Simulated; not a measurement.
# I2O4Sr2Bi2, HSE06: a self-consistent calculation at fixed positions

Program: an electronic-structure code (development build), plane waves with its own PAW datasets. The cell matches entry 1533335 of the Crystallography Open Database, at 0.981 times its volume per atom.

## Input

Lengths are in Å, energies in eV and positions fractional. Keys for the starting density, mixing and convergence are left out.

```yaml
crystal:
  lattice:
    - [5.834099, 0.0, 0.0]
    - [2.91705, -6.723178, 0.0]
    - [0.0, 0.0, -5.698984]
  atoms:
    - { symbol: I, position: [0.7445, 0.511, 0.75] }
    - { symbol: I, position: [0.2555, 0.489, 0.25] }
    - { symbol: O, position: [0.247, 0.0, 0.0] }
    - { symbol: O, position: [0.753, 0.0, 0.5] }
    - { symbol: O, position: [0.753, 0.0, 0.0] }
    - { symbol: O, position: [0.247, 0.0, 0.5] }
    - { symbol: Sr, position: [0.405, 0.19, 0.75] }
    - { symbol: Sr, position: [0.595, 0.81, 0.25] }
    - { symbol: Bi, position: [0.0739, 0.8522, 0.75] }
    - { symbol: Bi, position: [0.9261, 0.1478, 0.25] }
kpoints:
  mp_grid: { grid: [2, 2, 2], shift: [0, 0, 0] }
magnetization:
  spin_polarized: false
scf:
  occupations: { method: fermi_dirac, width: 0.1186 }
hamiltonian:
  pseudopotentials: { kind: paw }
  xc: hse06
basis:
  ecutwfc: 420
```

## Result

The hybrid ran on the mesh above. Its free energy and density were then corrected to a 4×3×3 mesh, by adding the change that a PBE run showed between the two meshes.

- Free energy: -49206.2064 eV per cell, -4920.6206 eV per atom (its zero depends on the PAW datasets)
- Valence electrons: 108
- k-points at the start of the run: 6
- Spin: not polarised

Electrons near each atom are the smooth valence density's integral over a sphere (radii in Å: I 1.40, O 0.95, Sr 1.40, Bi 1.40). The spheres may overlap, only waves up to 11 Å⁻¹ are summed, and the values aren't ionic charges.

| Atom | Electrons |
|---|---|
| I 1 | 15.17 |
| I 2 | 15.17 |
| O 3 | 5.70 |
| O 4 | 5.70 |
| O 5 | 5.70 |
| O 6 | 5.70 |
| Sr 7 | 8.13 |
| Sr 8 | 8.13 |
| Bi 9 | 12.68 |
| Bi 10 | 12.68 |

Long-wave Fourier components of the smooth valence density, as its integral over the cell times exp(-iG·r), in electrons:

| h k l | d, Å | Re | Im |
|---|---|---|---|
| 0 1 0 | 6.723 | 14.2 | 0.00 |
| 1 0 0 | 5.352 | 8.05 | 0.00 |
| 1 1 0 | 5.352 | 8.05 | 0.00 |
| 0 1 1 | 4.347 | -6.52 | 0.00 |
| 0 1 -1 | 4.347 | 6.52 | 0.00 |
| 1 0 1 | 3.901 | -8.98 | 0.00 |
| 1 0 -1 | 3.901 | 8.98 | 0.00 |
| 1 1 1 | 3.901 | 8.98 | 0.00 |
| 1 1 -1 | 3.901 | -8.98 | 0.00 |
| 1 2 0 | 3.554 | 8.20 | 0.00 |
| 1 -1 0 | 3.554 | 8.20 | 0.00 |
| 0 2 0 | 3.362 | 28.8 | 0.00 |
| 1 2 1 | 3.016 | -45.1 | 0.00 |
| 1 2 -1 | 3.016 | 45.1 | 0.00 |

This state isn't known to be the ground state.
